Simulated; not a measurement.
# Cu2W2O8, LDA +U: a self-consistent calculation at fixed positions

Program: an electronic-structure code (development build), plane waves with its own PAW datasets. The cell is a slab in vacuum. It was generated, and needn't be a real material.

## Input

Lengths are in Å, energies in eV and positions fractional. Keys for the starting density, mixing and convergence are left out.

```yaml
crystal:
  lattice:
    - [4.669295, 0.0, 0.0]
    - [0.712643, 5.67659, 0.0]
    - [0.0, 0.0, 16.659105]
  atoms:
    - { symbol: Cu, position: [0.474004, 0.656761, 0.200962], spin: 1.0 }
    - { symbol: Cu, position: [0.476408, 0.308829, 0.065391], spin: 1.0 }
    - { symbol: W, position: [0.028454, 0.193089, 0.189415], spin: 1.0 }
    - { symbol: W, position: [0.987422, 0.78862, 0.043755], spin: 1.0 }
    - { symbol: O, position: [0.225606, 0.395301, 0.245434], spin: 0.0 }
    - { symbol: O, position: [0.756415, 0.63857, 0.285551], spin: 0.0 }
    - { symbol: O, position: [0.174662, 0.86367, 0.252193], spin: 0.0 }
    - { symbol: O, position: [0.769218, 0.10345, 0.000489], spin: 0.0 }
    - { symbol: O, position: [0.715424, 0.382038, 0.152103], spin: 0.0 }
    - { symbol: O, position: [0.238845, 0.568885, 0.089646], spin: 0.0 }
    - { symbol: O, position: [0.737129, 0.894205, 0.143302], spin: 0.0 }
    - { symbol: O, position: [0.231578, 0.100153, 0.095047], spin: 0.0 }
kpoints:
  mp_grid: { grid: [4, 3, 1], shift: [0.5, 0.0, 0.0] }
magnetization:
  spin_polarized: true
scf:
  occupations: { method: gaussian, width: 0.0367 }
hamiltonian:
  pseudopotentials: { kind: paw }
  xc: lda
  hubbard:
    projectors: all-electron-ortho-atomic
    sites:
      - { species: Cu, l: d, u_eff: 3.55 }
      - { species: W, l: d, u_eff: 1.06 }
basis:
  ecutwfc: 420
```

## Result

- Free energy: -37793.0591 eV per cell, -3149.4216 eV per atom (its zero depends on the PAW datasets)
- Energy extrapolated to zero smearing: -37793.0573 eV per cell
- Valence electrons: 114
- k-points at the start of the run: 6
- Spin: collinear
- Total spin moment of the cell: about 2.0 μB

Electrons near each atom are the smooth valence density's integral over a sphere (radii in Å: Cu 1.40, W 1.40, O 0.95). The spheres may overlap, only waves up to 11 Å⁻¹ are summed, and the values aren't ionic charges. The spin moments are the program's own, from other spheres that don't overlap.

| Atom | Electrons | Spin moment, μB |
|---|---|---|
| Cu 1 | 18.97 | 0.57 |
| Cu 2 | 19.60 | 0.25 |
| W 3 | 13.08 | -0.04 |
| W 4 | 12.53 | -0.43 |
| O 5 | 5.60 | 0.09 |
| O 6 | 5.18 | 1.30 |
| O 7 | 5.42 | 0.44 |
| O 8 | 5.49 | 0.19 |
| O 9 | 5.77 | 0.07 |
| O 10 | 5.80 | 0.06 |
| O 11 | 5.49 | 0.13 |
| O 12 | 5.69 | 0.05 |

Long-wave Fourier components of the smooth valence density, as its integral over the cell times exp(-iG·r), in electrons:

| h k l | d, Å | Re | Im |
|---|---|---|---|
| 0 0 1 | 16.659 | 62.7 | -75.5 |
| 0 0 2 | 8.330 | -10.4 | -58.4 |
| 0 1 0 | 5.677 | -9.23 | -1.05 |
| 0 0 3 | 5.553 | -14.1 | -9.08 |
| 0 1 1 | 5.373 | 5.03 | 2.16 |
| 0 1 -1 | 5.373 | -4.40 | -20.9 |
| 0 1 2 | 4.691 | 3.13 | -9.44 |
| 0 1 -2 | 4.691 | 18.8 | -19.2 |
| 1 0 0 | 4.633 | -9.45 | -5.64 |
| 1 0 1 | 4.463 | -13.7 | 6.36 |
| 1 0 -1 | 4.463 | 0.93 | -8.91 |
| 0 0 4 | 4.165 | 11.7 | -5.70 |
| 1 0 2 | 4.049 | -4.38 | 16.1 |
| 1 0 -2 | 4.049 | 7.46 | -4.52 |

This state isn't known to be the ground state.
